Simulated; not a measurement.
# SbAlNi, r2SCAN: a self-consistent calculation at fixed positions

Program: an electronic-structure code (development build), plane waves with its own PAW datasets. The cell is a known structure type with other elements put in, then strained and with its atoms displaced. It was generated, and needn't be a real material.

## Input

Lengths are in Å, energies in eV and positions fractional. Keys for the starting density, mixing and convergence are left out.

```yaml
crystal:
  lattice:
    - [0.053883, 2.941671, 3.12416]
    - [2.993499, -0.023261, 3.201305]
    - [2.940702, 2.966018, 0.029536]
  atoms:
    - { symbol: Sb, position: [0.010497, 0.021464, 0.985359] }
    - { symbol: Al, position: [0.478919, 0.479284, 0.521379] }
    - { symbol: Ni, position: [0.243196, 0.235116, 0.279658] }
kpoints:
  mp_grid: { grid: [5, 5, 5], shift: [0.0, 0.0, 0.0] }
magnetization:
  spin_polarized: false
scf:
  occupations: { method: tetrahedron }
  lower_state_search: "off"
hamiltonian:
  pseudopotentials: { kind: paw }
  xc: r2scan
basis:
  ecutwfc: 500
```

## Result

- Free energy: -12885.6143 eV per cell, -4295.2048 eV per atom (its zero depends on the PAW datasets)
- Valence electrons: 36
- k-points at the start of the run: 63
- Spin: not polarised

Electrons near each atom are the smooth valence density's integral over a sphere (radii in Å: Sb 1.40, Al 1.40, Ni 1.38). The spheres may overlap, only waves up to 11 Å⁻¹ are summed, and the values aren't ionic charges.

| Atom | Electrons |
|---|---|
| Sb 1 | 13.30 |
| Al 2 | 2.05 |
| Ni 3 | 17.95 |

Long-wave Fourier components of the smooth valence density, as its integral over the cell times exp(-iG·r), in electrons:

| h k l | d, Å | Re | Im |
|---|---|---|---|
| 0 1 0 | 3.537 | 10.5 | -16.1 |
| 1 1 1 | 3.502 | 9.86 | 13.4 |
| 0 0 1 | 3.458 | 6.36 | -13.3 |
| 1 0 0 | 3.422 | 9.66 | -15.2 |
| 1 1 0 | 3.146 | -4.27 | -3.59 |
| 1 0 1 | 2.965 | -4.22 | 2.17 |
| 0 1 1 | 2.939 | -4.34 | 0.89 |
| 1 2 1 | 2.186 | 17.4 | -1.07 |
| 0 1 -1 | 2.175 | 16.9 | 1.66 |
| 2 1 1 | 2.141 | 17.1 | -1.20 |
| 1 0 -1 | 2.111 | 16.6 | 1.49 |
| 1 1 2 | 2.088 | 16.5 | -2.64 |
| 1 -1 0 | 2.087 | 16.8 | -0.14 |
| 1 2 0 | 1.902 | 3.05 | 7.92 |

This state isn't known to be the ground state.
